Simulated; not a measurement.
# Y2Rb2S4Mg3I6, r2SCAN: a self-consistent calculation at fixed positions

Program: an electronic-structure code (development build), plane waves with its own PAW datasets. The cell is a stack of two films. It was generated, and needn't be a real material.

## Input

Lengths are in Å, energies in eV and positions fractional. Keys for the starting density, mixing and convergence are left out.

```yaml
crystal:
  lattice:
    - [4.202343, -0.026161, 0.008868]
    - [-2.078513, -3.49708, -0.055308]
    - [0.079446, 0.526249, 36.83058]
  atoms:
    - { symbol: "Y", position: [0.570508, 0.666674, 0.138958] }
    - { symbol: "Y", position: [0.87212, 0.374982, 0.333433] }
    - { symbol: Rb, position: [0.946144, 0.325153, 0.030838] }
    - { symbol: Rb, position: [0.212403, 0.970444, 0.24298] }
    - { symbol: S, position: [0.989987, 0.397511, 0.166108] }
    - { symbol: S, position: [0.248548, 0.032133, 0.367933] }
    - { symbol: S, position: [0.2281, 0.935667, 0.091116] }
    - { symbol: S, position: [0.587223, 0.645274, 0.300094] }
    - { symbol: Mg, position: [0.121101, 0.271525, 0.496836] }
    - { symbol: Mg, position: [0.100573, 0.267057, 0.697766] }
    - { symbol: Mg, position: [0.123701, 0.22775, 0.89494] }
    - { symbol: I, position: [0.369077, 0.909213, 0.561434] }
    - { symbol: I, position: [0.388793, 0.89, 0.74096] }
    - { symbol: I, position: [0.413173, 0.884401, 0.937732] }
    - { symbol: I, position: [0.767476, 0.610737, 0.461745] }
    - { symbol: I, position: [0.740611, 0.596872, 0.653505] }
    - { symbol: I, position: [0.741703, 0.576413, 0.843948] }
kpoints:
  mp_grid: { grid: [5, 5, 1], shift: [0.5, 0.0, 0.5] }
magnetization:
  spin_polarized: false
scf:
  occupations: { method: fermi_dirac }
  lower_state_search: "off"
hamiltonian:
  pseudopotentials: { kind: paw }
  xc: r2scan
basis:
  ecutwfc: 500
```

## Result

- Free energy: -68869.5114 eV per cell, -4051.1477 eV per atom (its zero depends on the PAW datasets)
- Energy extrapolated to zero smearing: -68869.4578 eV per cell
- Valence electrons: 196
- k-points at the start of the run: 13
- Spin: not polarised

Electrons near each atom are the smooth valence density's integral over a sphere (radii in Å: Y 1.40, Rb 1.40, S 1.32, Mg 1.40, I 1.40). The spheres may overlap, only waves up to 11 Å⁻¹ are summed, and the values aren't ionic charges.

| Atom | Electrons |
|---|---|
| Y 1 | 8.90 |
| Y 2 | 9.00 |
| Rb 3 | 7.48 |
| Rb 4 | 7.50 |
| S 5 | 5.56 |
| S 6 | 5.39 |
| S 7 | 5.33 |
| S 8 | 5.54 |
| Mg 9 | 8.81 |
| Mg 10 | 8.87 |
| Mg 11 | 8.81 |
| I 12 | 15.06 |
| I 13 | 15.20 |
| I 14 | 15.19 |
| I 15 | 15.21 |
| I 16 | 15.16 |
| I 17 | 15.10 |

Long-wave Fourier components of the smooth valence density, as its integral over the cell times exp(-iG·r), in electrons:

| h k l | d, Å | Re | Im |
|---|---|---|---|
| 0 0 1 | 36.819 | -10.2 | 22.1 |
| 0 0 2 | 18.409 | 0.66 | 3.18 |
| 0 0 3 | 12.273 | -5.34 | 5.96 |
| 0 0 4 | 9.205 | -5.79 | 14.8 |
| 0 0 5 | 7.364 | -43.2 | 6.78 |
| 0 0 6 | 6.136 | 12.3 | -2.41 |
| 0 0 7 | 5.260 | 5.52 | -12.0 |
| 0 0 8 | 4.602 | -6.24 | 13.5 |
| 0 0 9 | 4.091 | 1.26 | -18.4 |
| 0 0 10 | 3.682 | -47.9 | -3.78 |
| 1 0 0 | 3.626 | -4.20 | -3.33 |
| 1 0 -1 | 3.612 | -6.22 | 3.77 |
| 1 0 1 | 3.604 | -0.97 | -16.5 |
| 1 -1 0 | 3.585 | -5.00 | -14.4 |

This state isn't known to be the ground state.
